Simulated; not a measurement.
# Nb2O8Gd2, PBE: a self-consistent calculation at fixed positions

Program: an electronic-structure code (development build), plane waves with its own PAW datasets. The cell is a known structure type with other elements put in, at an estimated volume. It was generated, and needn't be a real material.

## Input

Lengths are in Å, energies in eV and positions fractional. Keys for the starting density, mixing and convergence are left out.

```yaml
crystal:
  lattice:
    - [3.639486, 5.675629, 0.0]
    - [3.639486, -5.675629, 0.0]
    - [3.438266, 0.0, -3.943857]
  atoms:
    - { symbol: Nb, position: [0.10545, 0.89455, 0.75] }
    - { symbol: Nb, position: [0.89455, 0.10545, 0.25] }
    - { symbol: O, position: [0.7884, 0.7234, 0.2032] }
    - { symbol: O, position: [0.2766, 0.2116, 0.2968] }
    - { symbol: O, position: [0.2116, 0.2766, 0.7968] }
    - { symbol: O, position: [0.7234, 0.7884, 0.7032] }
    - { symbol: O, position: [0.0534, 0.6358, 0.6583] }
    - { symbol: O, position: [0.3642, 0.9466, 0.8417] }
    - { symbol: O, position: [0.9466, 0.3642, 0.3417] }
    - { symbol: O, position: [0.6358, 0.0534, 0.1583] }
    - { symbol: Gd, position: [0.62886, 0.37114, 0.75] }
    - { symbol: Gd, position: [0.37114, 0.62886, 0.25] }
kpoints:
  mp_grid: { grid: [4, 4, 5], shift: [0.5, 0.5, 0.5] }
magnetization:
  spin_polarized: false
scf:
  occupations: { method: fermi_dirac }
  lower_state_search: "off"
hamiltonian:
  pseudopotentials: { kind: paw }
  xc: pbe
basis:
  ecutwfc: 420
```

## Result

- Free energy: -32310.3772 eV per cell, -2692.5314 eV per atom (its zero depends on the PAW datasets)
- Energy extrapolated to zero smearing: -32309.5606 eV per cell
- Valence electrons: 110
- k-points at the start of the run: 26
- Spin: not polarised

Electrons near each atom are the smooth valence density's integral over a sphere (radii in Å: Nb 1.40, O 0.95, Gd 1.40). The spheres may overlap, only waves up to 11 Å⁻¹ are summed, and the values aren't ionic charges.

| Atom | Electrons |
|---|---|
| Nb 1 | 11.86 |
| Nb 2 | 11.86 |
| O 3 | 5.69 |
| O 4 | 5.69 |
| O 5 | 5.69 |
| O 6 | 5.69 |
| O 7 | 5.70 |
| O 8 | 5.70 |
| O 9 | 5.70 |
| O 10 | 5.70 |
| Gd 11 | 15.72 |
| Gd 12 | 15.72 |

Long-wave Fourier components of the smooth valence density, as its integral over the cell times exp(-iG·r), in electrons:

| h k l | d, Å | Re | Im |
|---|---|---|---|
| 1 -1 0 | 5.676 | 4.63 | 0.00 |
| 0 1 0 | 4.940 | -0.33 | 0.00 |
| 1 0 0 | 4.940 | -0.33 | 0.00 |
| 0 1 1 | 4.739 | 7.00 | 0.00 |
| 1 0 1 | 4.739 | -7.00 | 0.00 |
| 1 -1 1 | 3.239 | 36.7 | 0.00 |
| 1 -1 -1 | 3.239 | -36.7 | 0.00 |
| 1 -2 0 | 3.115 | 3.98 | 0.00 |
| 2 -1 0 | 3.115 | 3.98 | 0.00 |
| 1 -2 -1 | 3.062 | -0.79 | 0.00 |
| 2 -1 1 | 3.062 | 0.79 | 0.00 |
| 0 2 1 | 3.061 | -34.1 | 0.00 |
| 2 0 1 | 3.061 | 34.1 | 0.00 |
| 2 -2 0 | 2.838 | -10.2 | 0.00 |

This state isn't known to be the ground state.
